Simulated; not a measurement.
# Cd2Na6O6, a composed functional: a self-consistent calculation at fixed positions

Program: an electronic-structure code (development build), plane waves with its own PAW datasets. The cell is a known structure type with other elements put in, then strained and with its atoms displaced. It was generated, and needn't be a real material.

## Input

Lengths are in Å, energies in eV and positions fractional. Keys for the starting density, mixing and convergence are left out.

```yaml
crystal:
  lattice:
    - [3.40058, 5.165942, 0.072079]
    - [3.36224, -5.141352, -0.045123]
    - [1.291627, -0.062289, -5.913368]
  atoms:
    - { symbol: Cd, position: [0.159767, 0.154984, 0.871343] }
    - { symbol: Cd, position: [0.82883, 0.828123, 0.126357] }
    - { symbol: Na, position: [0.401759, 0.376956, 0.370486] }
    - { symbol: Na, position: [0.653206, 0.62982, 0.643274] }
    - { symbol: Na, position: [0.165027, 0.806917, 0.505057] }
    - { symbol: Na, position: [0.81963, 0.194697, 0.481118] }
    - { symbol: O, position: [0.416445, 0.150927, 0.712055] }
    - { symbol: O, position: [0.821054, 0.546718, 0.264929] }
    - { symbol: O, position: [0.595914, 0.841001, 0.271309] }
    - { symbol: O, position: [0.144609, 0.394246, 0.723608] }
    - { symbol: Na, position: [0.267996, 0.744364, 0.012214] }
    - { symbol: Na, position: [0.76017, 0.271888, 0.991919] }
    - { symbol: O, position: [0.924205, 0.894673, 0.846579] }
    - { symbol: O, position: [0.110254, 0.108924, 0.150653] }
kpoints:
  mp_grid: { grid: [3, 3, 3], shift: [0.0, 0.5, 0.5] }
magnetization:
  spin_polarized: false
scf:
  occupations: { method: fermi_dirac }
  lower_state_search: "off"
hamiltonian:
  pseudopotentials: { kind: paw }
  xc: { exchange: r2scan, correlation: pbesol }
basis:
  ecutwfc: 500
```

## Result

- Free energy: -28898.8615 eV per cell, -2064.2044 eV per atom (its zero depends on the PAW datasets)
- Energy extrapolated to zero smearing: -28898.7572 eV per cell
- Valence electrons: 130
- k-points at the start of the run: 14
- Spin: not polarised

Electrons near each atom are the smooth valence density's integral over a sphere (radii in Å: Cd 1.40, Na 1.40, O 0.95). The spheres may overlap, only waves up to 11 Å⁻¹ are summed, and the values aren't ionic charges.

| Atom | Electrons |
|---|---|
| Cd 1 | 22.18 |
| Cd 2 | 21.63 |
| Na 3 | 8.36 |
| Na 4 | 8.27 |
| Na 5 | 8.21 |
| Na 6 | 8.26 |
| O 7 | 5.76 |
| O 8 | 5.77 |
| O 9 | 5.92 |
| O 10 | 5.90 |
| Na 11 | 8.21 |
| Na 12 | 8.26 |
| O 13 | 6.17 |
| O 14 | 6.03 |

Long-wave Fourier components of the smooth valence density, as its integral over the cell times exp(-iG·r), in electrons:

| h k l | d, Å | Re | Im |
|---|---|---|---|
| 0 0 1 | 5.917 | 16.9 | -0.46 |
| 1 0 0 | 5.596 | 19.4 | 2.99 |
| 0 1 0 | 5.535 | 16.3 | -0.65 |
| 1 -1 0 | 5.153 | 33.4 | -3.98 |
| 0 1 1 | 4.484 | 37.2 | 3.83 |
| 1 0 1 | 4.449 | 39.5 | 2.51 |
| 1 -1 -1 | 3.930 | 11.6 | 0.43 |
| 1 -1 1 | 3.843 | 15.3 | 2.98 |
| 1 0 -1 | 3.767 | -4.56 | -3.58 |
| 0 1 -1 | 3.710 | -2.38 | -0.21 |
| 1 1 0 | 3.306 | -0.46 | -5.11 |
| 1 1 1 | 3.184 | 6.57 | -5.54 |
| 2 -1 0 | 3.063 | 4.19 | 0.78 |
| 1 -2 0 | 3.033 | 5.85 | -0.82 |

This state isn't known to be the ground state.
